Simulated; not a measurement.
# YB, HSE06: a self-consistent calculation at fixed positions

Program: an electronic-structure code (development build), plane waves with its own PAW datasets. The cell is a known structure type with other elements put in, then strained and with its atoms displaced. It was generated, and needn't be a real material.

## Input

Lengths are in Å, energies in eV and positions fractional. Keys for the starting density, mixing and convergence are left out.

```yaml
crystal:
  lattice:
    - [3.449676, -0.019005, 0.002134]
    - [-0.019005, 3.443387, 6.0e-06]
    - [0.002134, 6.0e-06, 3.430549]
  atoms:
    - { symbol: "Y", position: [0.104675, 0.857155, 0.913378] }
    - { symbol: B, position: [0.505189, 0.508745, 0.52001] }
kpoints:
  mp_grid: { grid: [3, 3, 3], shift: [0, 0, 0] }
magnetization:
  spin_polarized: false
scf:
  occupations: { method: fermi_dirac }
hamiltonian:
  pseudopotentials: { kind: paw }
  xc: hse06
basis:
  ecutwfc: 420
```

## Result

The hybrid ran on the mesh above. Its free energy and density were then corrected to a 5×5×5 mesh, by adding the change that a PBE run showed between the two meshes.

- Free energy: -4005.8745 eV per cell, -2002.9373 eV per atom (its zero depends on the PAW datasets)
- Valence electrons: 14
- k-points at the start of the run: 14
- Spin: not polarised

Electrons near each atom are the smooth valence density's integral over a sphere (radii in Å: Y 1.40, B 1.15). The spheres may overlap, only waves up to 11 Å⁻¹ are summed, and the values aren't ionic charges.

| Atom | Electrons |
|---|---|
| Y 1 | 8.93 |
| B 2 | 2.40 |

Long-wave Fourier components of the smooth valence density, as its integral over the cell times exp(-iG·r), in electrons:

| h k l | d, Å | Re | Im |
|---|---|---|---|
| 1 0 0 | 3.450 | 3.08 | -3.72 |
| 0 1 0 | 3.443 | 2.04 | 4.91 |
| 0 0 1 | 3.430 | 3.48 | 3.41 |
| 1 -1 0 | 2.450 | 0.93 | -3.86 |
| 1 0 1 | 2.434 | 4.67 | -0.57 |
| 1 0 -1 | 2.431 | 2.24 | -3.48 |
| 0 1 1 | 2.430 | 1.33 | 3.65 |
| 0 1 -1 | 2.430 | 4.49 | 1.42 |
| 1 1 0 | 2.424 | 4.59 | 0.86 |
| 1 -1 1 | 1.995 | 1.27 | -2.45 |
| 1 -1 -1 | 1.993 | -1.73 | -2.80 |
| 1 1 1 | 1.980 | 1.79 | 2.09 |
| 1 1 -1 | 1.979 | 2.43 | -0.88 |
| 2 0 0 | 1.725 | 0.66 | -1.92 |

This state isn't known to be the ground state.
